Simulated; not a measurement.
# Na5ReO6, r2SCAN: a self-consistent calculation at fixed positions

Program: an electronic-structure code (development build), plane waves with its own PAW datasets. The cell matches entry 1535235 of the Crystallography Open Database, at 0.983 times its volume per atom.

## Input

Lengths are in Å, energies in eV and positions fractional. Keys for the starting density, mixing and convergence are left out.

```yaml
crystal:
  lattice:
    - [2.827701, 4.340909, 0.0]
    - [2.827701, -4.340909, 0.0]
    - [1.999013, 0.0, -5.204885]
  atoms:
    - { symbol: Na, position: [0.6667, 0.3333, 0.0] }
    - { symbol: Na, position: [0.3333, 0.6667, 0.0] }
    - { symbol: Na, position: [0.8263, 0.1737, 0.5] }
    - { symbol: Na, position: [0.1737, 0.8263, 0.5] }
    - { symbol: Na, position: [0.5, 0.5, 0.5] }
    - { symbol: Re, position: [0.0, 0.0, 0.0] }
    - { symbol: O, position: [0.6552, 0.9306, 0.2129] }
    - { symbol: O, position: [0.0694, 0.3448, 0.7871] }
    - { symbol: O, position: [0.3448, 0.0694, 0.7871] }
    - { symbol: O, position: [0.9306, 0.6552, 0.2129] }
    - { symbol: O, position: [0.7974, 0.7974, 0.7994] }
    - { symbol: O, position: [0.2026, 0.2026, 0.2006] }
kpoints:
  mp_grid: { grid: [4, 4, 4], shift: [0.5, 0.5, 0.0] }
magnetization:
  spin_polarized: false
scf:
  occupations: { method: fermi_dirac }
  lower_state_search: "off"
hamiltonian:
  pseudopotentials: { kind: paw }
  xc: r2scan
basis:
  ecutwfc: 500
```

## Result

- Free energy: -21741.0913 eV per cell, -1811.7576 eV per atom (its zero depends on the PAW datasets)
- Energy extrapolated to zero smearing: -21741.0913 eV per cell
- Valence electrons: 96
- k-points at the start of the run: 22
- Spin: not polarised

Electrons near each atom are the smooth valence density's integral over a sphere (radii in Å: Na 1.40, Re 1.40, O 0.95). The spheres may overlap, only waves up to 11 Å⁻¹ are summed, and the values aren't ionic charges.

| Atom | Electrons |
|---|---|
| Na 1 | 8.83 |
| Na 2 | 8.83 |
| Na 3 | 8.58 |
| Na 4 | 8.58 |
| Na 5 | 8.64 |
| Re 6 | 15.89 |
| O 7 | 5.89 |
| O 8 | 5.89 |
| O 9 | 5.89 |
| O 10 | 5.89 |
| O 11 | 5.83 |
| O 12 | 5.83 |

Long-wave Fourier components of the smooth valence density, as its integral over the cell times exp(-iG·r), in electrons:

| h k l | d, Å | Re | Im |
|---|---|---|---|
| 0 0 1 | 5.205 | 12.4 | 0.00 |
| 0 1 0 | 4.511 | 9.57 | 0.00 |
| 1 0 0 | 4.511 | 9.57 | 0.00 |
| 1 -1 0 | 4.341 | 9.22 | 0.00 |
| 0 1 1 | 4.084 | 8.22 | 0.00 |
| 1 0 1 | 4.084 | 8.22 | 0.00 |
| 1 -1 1 | 3.334 | 4.97 | 0.00 |
| 1 -1 -1 | 3.334 | 4.97 | 0.00 |
| 0 1 -1 | 2.986 | 0.39 | 0.00 |
| 1 0 -1 | 2.986 | 0.39 | 0.00 |
| 1 1 1 | 2.792 | -0.81 | 0.00 |
| 1 1 0 | 2.640 | 17.2 | 0.00 |
| 0 1 2 | 2.630 | -4.55 | 0.00 |
| 1 0 2 | 2.630 | -4.55 | 0.00 |

This state isn't known to be the ground state.
